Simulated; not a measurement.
# Cu2H4S8, r2SCAN: a self-consistent calculation at fixed positions

Program: an electronic-structure code (development build), plane waves with its own PAW datasets. The cell is a known structure type with other elements put in, at an estimated volume. It was generated, and needn't be a real material.

## Input

Lengths are in Å, energies in eV and positions fractional. Keys for the starting density, mixing and convergence are left out.

```yaml
crystal:
  lattice:
    - [0.0, 4.790622, 4.790622]
    - [4.790622, 0.0, 4.790622]
    - [4.790622, 4.790622, 0.0]
  atoms:
    - { symbol: Cu, position: [0.125, 0.125, 0.125] }
    - { symbol: Cu, position: [0.875, 0.875, 0.875] }
    - { symbol: H, position: [0.5, 0.5, 0.5] }
    - { symbol: H, position: [0.0, 0.5, 0.5] }
    - { symbol: H, position: [0.5, 0.5, 0.0] }
    - { symbol: H, position: [0.5, 0.0, 0.5] }
    - { symbol: S, position: [0.25525, 0.25525, 0.25525] }
    - { symbol: S, position: [0.26575, 0.74475, 0.74475] }
    - { symbol: S, position: [0.25525, 0.25525, 0.73425] }
    - { symbol: S, position: [0.74475, 0.26575, 0.74475] }
    - { symbol: S, position: [0.73425, 0.25525, 0.25525] }
    - { symbol: S, position: [0.74475, 0.74475, 0.74475] }
    - { symbol: S, position: [0.25525, 0.73425, 0.25525] }
    - { symbol: S, position: [0.74475, 0.74475, 0.26575] }
kpoints:
  mp_grid: { grid: [3, 3, 3], shift: [0.0, 0.0, 0.0] }
magnetization:
  spin_polarized: false
scf:
  occupations: { method: fermi_dirac }
  lower_state_search: "off"
hamiltonian:
  pseudopotentials: { kind: paw }
  xc: r2scan
basis:
  ecutwfc: 500
```

## Result

- Free energy: -20558.6083 eV per cell, -1468.4720 eV per atom (its zero depends on the PAW datasets)
- Energy extrapolated to zero smearing: -20558.4095 eV per cell
- Valence electrons: 90
- k-points at the start of the run: 4
- Spin: not polarised

Electrons near each atom are the smooth valence density's integral over a sphere (radii in Å: Cu 1.40, H 0.66, S 1.32). The spheres may overlap, only waves up to 11 Å⁻¹ are summed, and the values aren't ionic charges.

| Atom | Electrons |
|---|---|
| Cu 1 | 19.17 |
| Cu 2 | 19.17 |
| H 3 | 0.39 |
| H 4 | 0.39 |
| H 5 | 0.39 |
| H 6 | 0.39 |
| S 7 | 5.03 |
| S 8 | 5.03 |
| S 9 | 5.03 |
| S 10 | 5.03 |
| S 11 | 5.03 |
| S 12 | 5.03 |
| S 13 | 5.03 |
| S 14 | 5.03 |

Long-wave Fourier components of the smooth valence density, as its integral over the cell times exp(-iG·r), in electrons:

| h k l | d, Å | Re | Im |
|---|---|---|---|
| 0 0 1 | 5.532 | 21.0 | 0.00 |
| 0 1 0 | 5.532 | 21.0 | 0.00 |
| 1 0 0 | 5.532 | 21.0 | 0.00 |
| 1 1 1 | 5.532 | -21.0 | 0.00 |
| 1 2 1 | 3.388 | -30.4 | 0.00 |
| 2 1 1 | 3.388 | -30.4 | 0.00 |
| 0 1 -1 | 3.388 | 30.4 | 0.00 |
| 1 0 -1 | 3.388 | 30.4 | 0.00 |
| 1 1 2 | 3.388 | -30.4 | 0.00 |
| 1 -1 0 | 3.388 | 30.4 | 0.00 |
| 0 1 2 | 2.889 | -20.8 | 0.00 |
| 0 2 1 | 2.889 | -20.8 | 0.00 |
| 1 0 2 | 2.889 | -20.8 | 0.00 |
| 1 1 -1 | 2.889 | 20.8 | 0.00 |

This state isn't known to be the ground state.
